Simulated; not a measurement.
# Ge4Rh4Lu4, r2SCAN: a self-consistent calculation at fixed positions

Program: an electronic-structure code (development build), plane waves with its own PAW datasets. The cell is disordered. It was generated, and needn't be a real material.

## Input

Lengths are in Å, energies in eV and positions fractional. Keys for the starting density, mixing and convergence are left out.

```yaml
crystal:
  lattice:
    - [4.860976, -0.332571, 1.346488]
    - [-0.598573, 6.77513, -0.242909]
    - [-1.149881, -0.982405, 6.814638]
  atoms:
    - { symbol: Ge, position: [0.182255, 0.141065, 0.763613] }
    - { symbol: Ge, position: [0.370002, 0.851047, 0.640003] }
    - { symbol: Ge, position: [0.471538, 0.291195, 0.170574] }
    - { symbol: Ge, position: [0.203349, 0.586194, 0.814961] }
    - { symbol: Rh, position: [0.808351, 0.939985, 0.462389] }
    - { symbol: Rh, position: [0.316672, 0.997149, 0.346942] }
    - { symbol: Rh, position: [0.880428, 0.809738, 0.777698] }
    - { symbol: Rh, position: [0.267923, 0.358457, 0.508415] }
    - { symbol: Lu, position: [0.731175, 0.324202, 0.807203] }
    - { symbol: Lu, position: [0.815801, 0.517997, 0.423309] }
    - { symbol: Lu, position: [0.5443, 0.680486, 0.103595] }
    - { symbol: Lu, position: [0.944983, 0.139212, 0.131319] }
kpoints:
  mp_grid: { grid: [4, 3, 3], shift: [0.5, 0.5, 0.0] }
magnetization:
  spin_polarized: false
scf:
  occupations: { method: fermi_dirac, width: 0.068 }
  lower_state_search: "off"
hamiltonian:
  pseudopotentials: { kind: paw }
  xc: r2scan
basis:
  ecutwfc: 500
```

## Result

- Free energy: -101850.2872 eV per cell, -8487.5239 eV per atom (its zero depends on the PAW datasets)
- Energy extrapolated to zero smearing: -101850.2284 eV per cell
- Valence electrons: 224
- k-points at the start of the run: 18
- Spin: not polarised

Electrons near each atom are the smooth valence density's integral over a sphere (radii in Å: Ge 1.40, Rh 1.40, Lu 1.40). The spheres may overlap, only waves up to 11 Å⁻¹ are summed, and the values aren't ionic charges.

| Atom | Electrons |
|---|---|
| Ge 1 | 13.40 |
| Ge 2 | 13.33 |
| Ge 3 | 13.48 |
| Ge 4 | 13.32 |
| Rh 5 | 16.37 |
| Rh 6 | 16.42 |
| Rh 7 | 16.47 |
| Rh 8 | 16.54 |
| Lu 9 | 23.00 |
| Lu 10 | 22.96 |
| Lu 11 | 22.97 |
| Lu 12 | 23.06 |

Long-wave Fourier components of the smooth valence density, as the integral over the cell of the density times exp(-iG·r), in electrons:

| h k l | d, Å | Re | Im |
|---|---|---|---|
| 0 0 1 | 6.864 | -11.0 | 3.09 |
| 0 1 0 | 6.647 | -0.73 | -11.7 |
| 0 1 -1 | 5.165 | 3.38 | 1.21 |
| 1 0 0 | 4.971 | 2.09 | 16.2 |
| 0 1 1 | 4.462 | -9.16 | -13.8 |
| 1 -1 0 | 4.289 | 20.4 | -1.27 |
| 1 0 1 | 4.205 | 0.17 | 24.8 |
| 1 -1 1 | 3.951 | 14.7 | 3.24 |
| 1 0 -1 | 3.868 | -15.0 | -7.64 |
| 1 1 0 | 3.731 | 10.2 | -29.1 |
| 0 0 2 | 3.432 | -17.7 | 1.04 |
| 1 -1 -1 | 3.389 | -0.61 | 41.6 |
| 0 2 0 | 3.324 | -8.12 | 2.21 |
| 1 1 -1 | 3.300 | 56.2 | -10.2 |

This state isn't known to be the ground state.
